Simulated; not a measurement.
# F4Tl2Co2, PBEsol: a self-consistent calculation at fixed positions

Program: an electronic-structure code (development build), plane waves with its own PAW datasets. The cell is a known structure type with other elements put in, at an estimated volume. It was generated, and needn't be a real material.

## Input

Lengths are in Å, energies in eV and positions fractional. Keys for the starting density, mixing and convergence are left out.

```yaml
crystal:
  lattice:
    - [2.78354239, 4.82123281, 0.0]
    - [-2.78354239, 4.82123281, 0.0]
    - [-2.78354239, 1.60707423, 4.78360251]
  atoms:
    - { symbol: F, position: [0.5, 0.5, 0.0] }
    - { symbol: F, position: [0.0, 0.5, 0.0] }
    - { symbol: F, position: [0.5, 0.0, 0.0] }
    - { symbol: F, position: [0.5, 0.0, 0.5] }
    - { symbol: Tl, position: [0.123, 0.754, 0.369] }
    - { symbol: Tl, position: [0.877, 0.246, 0.631] }
    - { symbol: Co, position: [0.381, 0.238, 0.143], spin: 3, spin_axis: [1.0, 0.0, 0.0] }
    - { symbol: Co, position: [0.619, 0.762, 0.857], spin: 3, spin_axis: [-0.5, 0.86602, 0.0] }
kpoints:
  mp_grid: { grid: [4, 5, 4], shift: [0.5, 0.0, 0.0] }
magnetization:
  noncollinear: true
  spin_orbit: false
scf:
  occupations: { method: fermi_dirac, width: 0.0625 }
hamiltonian:
  pseudopotentials: { kind: paw }
  xc: pbesol
basis:
  ecutwfc: 420
```

## Result

- Free energy: -35972.9724 eV per cell, -4496.6215 eV per atom (its zero depends on the PAW datasets)
- Energy extrapolated to zero smearing: -35972.9480 eV per cell
- Valence electrons: 88
- k-points at the start of the run: 40
- Spin: spinor wavefunctions
- Total spin moment of the cell: about (0.0, 0.0, 0.0) μB

Electrons near each atom are the smooth valence density's integral over a sphere (radii in Å: F 0.96, Tl 1.40, Co 1.39). The spheres may overlap, only waves up to 11 Å⁻¹ are summed, and the values aren't ionic charges. The spin moments are the program's own, under a smooth weight round each atom that overlaps its neighbours', so an atom can show some of a neighbour's spin and they needn't add up to the total.

| Atom | Electrons | Spin moment (x, y, z), μB |
|---|---|---|
| F 1 | 6.85 | 0.00, 0.00, 0.00 |
| F 2 | 6.85 | 0.00, 0.00, 0.00 |
| F 3 | 6.85 | 0.00, 0.00, 0.00 |
| F 4 | 6.89 | 0.00, 0.00, 0.00 |
| Tl 5 | 11.16 | 0.00, 0.00, 0.00 |
| Tl 6 | 11.16 | 0.00, 0.00, 0.00 |
| Co 7 | 18.62 | 1.82, -1.05, 0.00 |
| Co 8 | 18.62 | -1.82, 1.05, 0.00 |

Long-wave Fourier components of the smooth valence density, as its integral over the cell times exp(-iG·r), in electrons:

| h k l | d, Å | Re | Im |
|---|---|---|---|
| 0 0 1 | 4.784 | 17.7 | 0.00 |
| 0 1 1 | 4.570 | -20.2 | 0.00 |
| 1 0 0 | 4.570 | -20.2 | 0.00 |
| 1 1 0 | 4.570 | -20.2 | 0.00 |
| 0 1 0 | 4.002 | 2.55 | 0.00 |
| 1 0 -1 | 4.002 | 2.55 | 0.00 |
| 1 1 1 | 4.002 | 2.55 | 0.00 |
| 1 1 -1 | 2.878 | -37.4 | 0.00 |
| 0 1 2 | 2.878 | -37.4 | 0.00 |
| 1 0 1 | 2.878 | -37.4 | 0.00 |
| 2 1 0 | 2.784 | 36.6 | 0.00 |
| 1 2 1 | 2.784 | 36.6 | 0.00 |
| 1 -1 -1 | 2.784 | 36.6 | 0.00 |
| 0 1 -1 | 2.466 | 0.85 | 0.00 |

This state isn't known to be the ground state.
